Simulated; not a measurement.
# SnK2Br6, PBE: a self-consistent calculation at fixed positions

Program: an electronic-structure code (development build), plane waves with its own PAW datasets. The cell is a known structure type with other elements put in, then strained and with its atoms displaced. It was generated, and needn't be a real material.

## Input

Lengths are in Å, energies in eV and positions fractional. Keys for the starting density, mixing and convergence are left out.

```yaml
crystal:
  lattice:
    - [0.105946, 5.266366, 5.408455]
    - [5.279587, 0.156167, 5.358234]
    - [5.307263, 5.24382, 0.128491]
  atoms:
    - { symbol: Sn, position: [0.012858, 0.019281, 0.977085] }
    - { symbol: K, position: [0.234781, 0.252269, 0.249666] }
    - { symbol: K, position: [0.751088, 0.745422, 0.773975] }
    - { symbol: Br, position: [0.76853, 0.256456, 0.224876] }
    - { symbol: Br, position: [0.273748, 0.754451, 0.240552] }
    - { symbol: Br, position: [0.244145, 0.764837, 0.743632] }
    - { symbol: Br, position: [0.761583, 0.270677, 0.74502] }
    - { symbol: Br, position: [0.238219, 0.234523, 0.754683] }
    - { symbol: Br, position: [0.741648, 0.72669, 0.255009] }
kpoints:
  mp_grid: { grid: [3, 3, 3], shift: [0.5, 0.5, 0.5] }
magnetization:
  spin_polarized: false
scf:
  occupations: { method: fermi_dirac }
  lower_state_search: "off"
hamiltonian:
  pseudopotentials: { kind: paw }
  xc: pbe
basis:
  ecutwfc: 420
```

## Result

- Free energy: -25808.5267 eV per cell, -2867.6141 eV per atom (its zero depends on the PAW datasets)
- Energy extrapolated to zero smearing: -25808.5264 eV per cell
- Valence electrons: 74
- k-points at the start of the run: 14
- Spin: not polarised

Electrons near each atom are the smooth valence density's integral over a sphere (radii in Å: Sn 1.40, K 1.40, Br 1.40). The spheres may overlap, only waves up to 11 Å⁻¹ are summed, and the values aren't ionic charges.

| Atom | Electrons |
|---|---|
| Sn 1 | 12.34 |
| K 2 | 7.78 |
| K 3 | 7.78 |
| Br 4 | 6.11 |
| Br 5 | 6.06 |
| Br 6 | 6.10 |
| Br 7 | 6.13 |
| Br 8 | 6.22 |
| Br 9 | 6.03 |

Long-wave Fourier components of the smooth valence density, as its integral over the cell times exp(-iG·r), in electrons:

| h k l | d, Å | Re | Im |
|---|---|---|---|
| 1 1 1 | 6.207 | 10.5 | -0.65 |
| 1 0 0 | 6.041 | 13.1 | -0.83 |
| 0 0 1 | 6.009 | 13.6 | 1.55 |
| 0 1 0 | 5.963 | 10.8 | -1.30 |
| 1 1 0 | 5.316 | 7.37 | -8.14 |
| 0 1 1 | 5.239 | 7.67 | 1.49 |
| 1 0 1 | 5.173 | 7.63 | 2.79 |
| 2 1 1 | 3.772 | 13.4 | -1.14 |
| 1 2 1 | 3.758 | 13.1 | -5.24 |
| 1 1 2 | 3.728 | 13.0 | 0.73 |
| 1 0 -1 | 3.705 | 12.9 | -1.56 |
| 0 1 -1 | 3.647 | 12.7 | -2.97 |
| 1 -1 0 | 3.635 | 13.1 | 0.40 |
| 2 2 1 | 3.245 | 9.89 | -2.25 |

This state isn't known to be the ground state.
